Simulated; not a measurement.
# Mo4Se4S4Ga, r2SCAN: a self-consistent calculation at fixed positions

Program: an electronic-structure code (development build), plane waves with its own PAW datasets. The cell is disordered. It was generated, and needn't be a real material.

## Input

Lengths are in Å, energies in eV and positions fractional. Keys for the starting density, mixing and convergence are left out.

```yaml
crystal:
  lattice:
    - [6.205302, -0.641414, 1.068027]
    - [-0.010419, 7.227492, -1.512882]
    - [-0.11736, -0.00531, 6.311445]
  atoms:
    - { symbol: Mo, position: [0.553869, 0.767629, 0.808887] }
    - { symbol: Mo, position: [0.124204, 0.185653, 0.000846] }
    - { symbol: Mo, position: [0.993804, 0.121594, 0.505715] }
    - { symbol: Mo, position: [0.708577, 0.456115, 0.134781] }
    - { symbol: Se, position: [0.130437, 0.548307, 0.872769] }
    - { symbol: Se, position: [0.388082, 0.38861, 0.511863] }
    - { symbol: Se, position: [0.544269, 0.145955, 0.726271] }
    - { symbol: Se, position: [0.680072, 0.060899, 0.177209] }
    - { symbol: S, position: [0.022602, 0.809794, 0.698191] }
    - { symbol: S, position: [0.43999, 0.827046, 0.409008] }
    - { symbol: S, position: [0.184206, 0.861272, 0.15307] }
    - { symbol: S, position: [0.789189, 0.452565, 0.668234] }
    - { symbol: Ga, position: [0.129585, 0.550703, 0.309311] }
kpoints:
  mp_grid: { grid: [3, 3, 3], shift: [0.0, 0.0, 0.0] }
magnetization:
  spin_polarized: false
scf:
  occupations: { method: fermi_dirac }
  lower_state_search: "off"
hamiltonian:
  pseudopotentials: { kind: paw }
  xc: r2scan
basis:
  ecutwfc: 500
```

## Result

- Free energy: -49183.1638 eV per cell, -3783.3203 eV per atom (its zero depends on the PAW datasets)
- Energy extrapolated to zero smearing: -49182.8935 eV per cell
- Valence electrons: 157
- k-points at the start of the run: 14
- Spin: not polarised

Electrons near each atom are the smooth valence density's integral over a sphere (radii in Å: Mo 1.40, Se 1.40, S 1.32, Ga 1.40). The spheres may overlap, only waves up to 11 Å⁻¹ are summed, and the values aren't ionic charges.

| Atom | Electrons |
|---|---|
| Mo 1 | 12.06 |
| Mo 2 | 12.08 |
| Mo 3 | 12.07 |
| Mo 4 | 12.06 |
| Se 5 | 14.95 |
| Se 6 | 14.89 |
| Se 7 | 14.84 |
| Se 8 | 14.82 |
| S 9 | 5.13 |
| S 10 | 5.12 |
| S 11 | 5.20 |
| S 12 | 5.20 |
| Ga 13 | 11.80 |

Long-wave Fourier components of the smooth valence density, as its integral over the cell times exp(-iG·r), in electrons:

| h k l | d, Å | Re | Im |
|---|---|---|---|
| 0 1 0 | 7.184 | -8.03 | -17.8 |
| 1 0 0 | 6.221 | -3.51 | -6.00 |
| 0 0 1 | 6.128 | 2.51 | 6.53 |
| 0 1 -1 | 5.170 | 3.88 | 6.82 |
| 1 -1 0 | 4.975 | -15.4 | 15.8 |
| 1 0 1 | 4.671 | 12.1 | -3.06 |
| 1 1 0 | 4.471 | -3.15 | 19.5 |
| 1 -1 1 | 4.394 | -11.1 | 4.25 |
| 0 1 1 | 4.280 | -1.61 | 7.12 |
| 1 0 -1 | 4.113 | 2.19 | 16.7 |
| 1 1 -1 | 3.658 | -9.57 | -0.41 |
| 0 2 0 | 3.592 | 16.2 | -19.2 |
| 1 1 1 | 3.567 | -11.6 | -22.2 |
| 1 -1 -1 | 3.486 | -17.6 | -3.58 |

This state isn't known to be the ground state.
